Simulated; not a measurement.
# CsTePd5S2, a composed functional: a self-consistent calculation at fixed positions

Program: an electronic-structure code (development build), plane waves with its own PAW datasets. The cell is disordered. It was generated, and needn't be a real material.

## Input

Lengths are in Å, energies in eV and positions fractional. Keys for the starting density, mixing and convergence are left out.

```yaml
crystal:
  lattice:
    - [6.638825, -0.205568, -1.441253]
    - [-0.195249, 5.29823, 0.365853]
    - [0.56061, -1.770181, 5.477946]
  atoms:
    - { symbol: Cs, position: [0.077317, 0.400924, 0.626153] }
    - { symbol: Te, position: [0.025036, 0.989799, 0.981627] }
    - { symbol: Pd, position: [0.369934, 0.970703, 0.772083] }
    - { symbol: Pd, position: [0.695463, 0.433335, 0.238738] }
    - { symbol: Pd, position: [0.653846, 0.877326, 0.093362] }
    - { symbol: Pd, position: [0.314206, 0.52628, 0.180844] }
    - { symbol: Pd, position: [0.569607, 0.51403, 0.673571] }
    - { symbol: S, position: [0.72199, 0.868916, 0.514293] }
    - { symbol: S, position: [0.721444, 0.180498, 0.841709] }
kpoints:
  mp_grid: { grid: [3, 4, 3], shift: [0.5, 0.5, 0.0] }
magnetization:
  spin_polarized: false
scf:
  occupations: { method: cold, width: 0.1211 }
  lower_state_search: "off"
hamiltonian:
  pseudopotentials: { kind: paw }
  xc: { exchange: { b88: 0.88, pbe: 0.12 }, correlation: lyp }
basis:
  ecutwfc: 420
```

## Result

- Free energy: -49418.8675 eV per cell, -5490.9853 eV per atom (its zero depends on the PAW datasets)
- Energy extrapolated to zero smearing: -49418.8679 eV per cell
- Valence electrons: 127
- k-points at the start of the run: 18
- Spin: not polarised

Electrons near each atom are the smooth valence density's integral over a sphere (radii in Å: Cs 1.40, Te 1.40, Pd 1.40, S 1.32). The spheres may overlap, only waves up to 11 Å⁻¹ are summed, and the values aren't ionic charges.

| Atom | Electrons |
|---|---|
| Cs 1 | 6.77 |
| Te 2 | 14.15 |
| Pd 3 | 17.19 |
| Pd 4 | 17.34 |
| Pd 5 | 17.35 |
| Pd 6 | 17.03 |
| Pd 7 | 17.25 |
| S 8 | 5.45 |
| S 9 | 5.63 |

Long-wave Fourier components of the smooth valence density, as its integral over the cell times exp(-iG·r), in electrons:

| h k l | d, Å | Re | Im |
|---|---|---|---|
| 1 0 0 | 6.725 | -28.9 | 13.2 |
| 0 0 1 | 5.569 | 22.5 | 1.16 |
| 0 1 0 | 5.124 | -5.35 | 7.76 |
| 1 0 -1 | 4.568 | -7.53 | 1.77 |
| 0 1 -1 | 4.361 | 20.5 | -15.0 |
| 1 -1 0 | 4.306 | 14.7 | 6.41 |
| 1 0 1 | 4.056 | 15.0 | -3.98 |
| 1 1 0 | 3.879 | 14.6 | -11.8 |
| 1 1 -1 | 3.663 | -13.4 | 11.3 |
| 1 -1 1 | 3.655 | 18.2 | 3.95 |
| 0 1 1 | 3.369 | 21.7 | 25.4 |
| 2 0 0 | 3.362 | -9.53 | -15.9 |
| 1 -1 -1 | 3.203 | -9.87 | 13.5 |
| 2 0 -1 | 3.046 | 4.16 | -25.8 |

This state isn't known to be the ground state.
